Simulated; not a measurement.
# Mg2Cu3O6, r2SCAN +U: a self-consistent calculation at fixed positions

Program: an electronic-structure code (development build), plane waves with its own PAW datasets. The cell is a crystal's, with a point defect. It was generated, and needn't be a real material.

## Input

Lengths are in Å, energies in eV and positions fractional. Keys for the starting density, mixing and convergence are left out.

```yaml
crystal:
  lattice:
    - [4.050234, 0.013667, -0.01403]
    - [0.031946, 9.47267, 0.065781]
    - [-0.011189, 0.022443, 3.281967]
  atoms:
    - { symbol: Mg, position: [0.241028, 0.251907, 0.367622] }
    - { symbol: Mg, position: [0.730423, 0.745179, 0.634285] }
    - { symbol: Cu, position: [0.767244, 0.085137, 0.833607], spin: 1.0 }
    - { symbol: Cu, position: [0.741651, 0.410001, 0.827422], spin: 1.0 }
    - { symbol: Cu, position: [0.24094, 0.914393, 0.181726], spin: 1.0 }
    - { symbol: O, position: [0.752869, 0.249747, 0.438878] }
    - { symbol: O, position: [0.256289, 0.753811, 0.551522] }
    - { symbol: O, position: [0.2497, 0.086947, 0.864798] }
    - { symbol: O, position: [0.242953, 0.403319, 0.860564] }
    - { symbol: O, position: [0.759217, 0.911698, 0.148958] }
    - { symbol: O, position: [0.735119, 0.590918, 0.139078] }
kpoints:
  mp_grid: { grid: [5, 2, 6], shift: [0.5, 0.5, 0.5] }
magnetization:
  spin_polarized: true
scf:
  occupations: { method: fermi_dirac }
hamiltonian:
  pseudopotentials: { kind: paw }
  xc: r2scan
  hubbard:
    projectors: all-electron-ortho-atomic
    sites: [{ species: Cu, l: d, u_eff: 1.69 }]
basis:
  ecutwfc: 500
```

## Result

- Free energy: -27154.8473 eV per cell, -2468.6225 eV per atom (its zero depends on the PAW datasets)
- Energy extrapolated to zero smearing: -27154.8072 eV per cell
- Valence electrons: 113
- k-points at the start of the run: 30
- Spin: collinear
- Total spin moment of the cell: about 3.1 μB

Electrons near each atom are the smooth valence density's integral over a sphere (radii in Å: Mg 1.40, Cu 1.40, O 0.95). The spheres may overlap, only waves up to 11 Å⁻¹ are summed, and the values aren't ionic charges. The spin moments are the program's own, from other spheres that don't overlap.

| Atom | Electrons | Spin moment, μB |
|---|---|---|
| Mg 1 | 9.45 | 0.00 |
| Mg 2 | 9.39 | 0.00 |
| Cu 3 | 18.81 | 0.65 |
| Cu 4 | 18.62 | 0.48 |
| Cu 5 | 18.92 | 0.29 |
| O 6 | 5.72 | 0.12 |
| O 7 | 5.61 | 0.24 |
| O 8 | 5.71 | 0.14 |
| O 9 | 5.62 | 0.10 |
| O 10 | 5.69 | 0.07 |
| O 11 | 5.41 | 0.83 |

Long-wave Fourier components of the smooth valence density, as its integral over the cell times exp(-iG·r), in electrons:

| h k l | d, Å | Re | Im |
|---|---|---|---|
| 0 1 0 | 9.472 | 16.0 | -9.91 |
| 0 2 0 | 4.736 | 4.57 | 15.4 |
| 1 0 0 | 4.050 | 1.24 | 15.6 |
| 1 1 0 | 3.733 | 11.7 | -15.3 |
| 1 -1 0 | 3.715 | -4.87 | -11.5 |
| 0 0 1 | 3.282 | 13.8 | 12.2 |
| 0 3 0 | 3.157 | 2.33 | -14.6 |
| 0 1 1 | 3.114 | 19.9 | -16.3 |
| 1 2 0 | 3.088 | 14.9 | 5.96 |
| 0 1 -1 | 3.088 | -7.93 | 7.07 |
| 1 -2 0 | 3.068 | -12.0 | 6.93 |
| 0 2 1 | 2.715 | 40.8 | 9.61 |
| 0 2 -1 | 2.680 | 19.1 | -0.22 |
| 1 0 -1 | 2.558 | 31.3 | 7.94 |

This state isn't known to be the ground state.
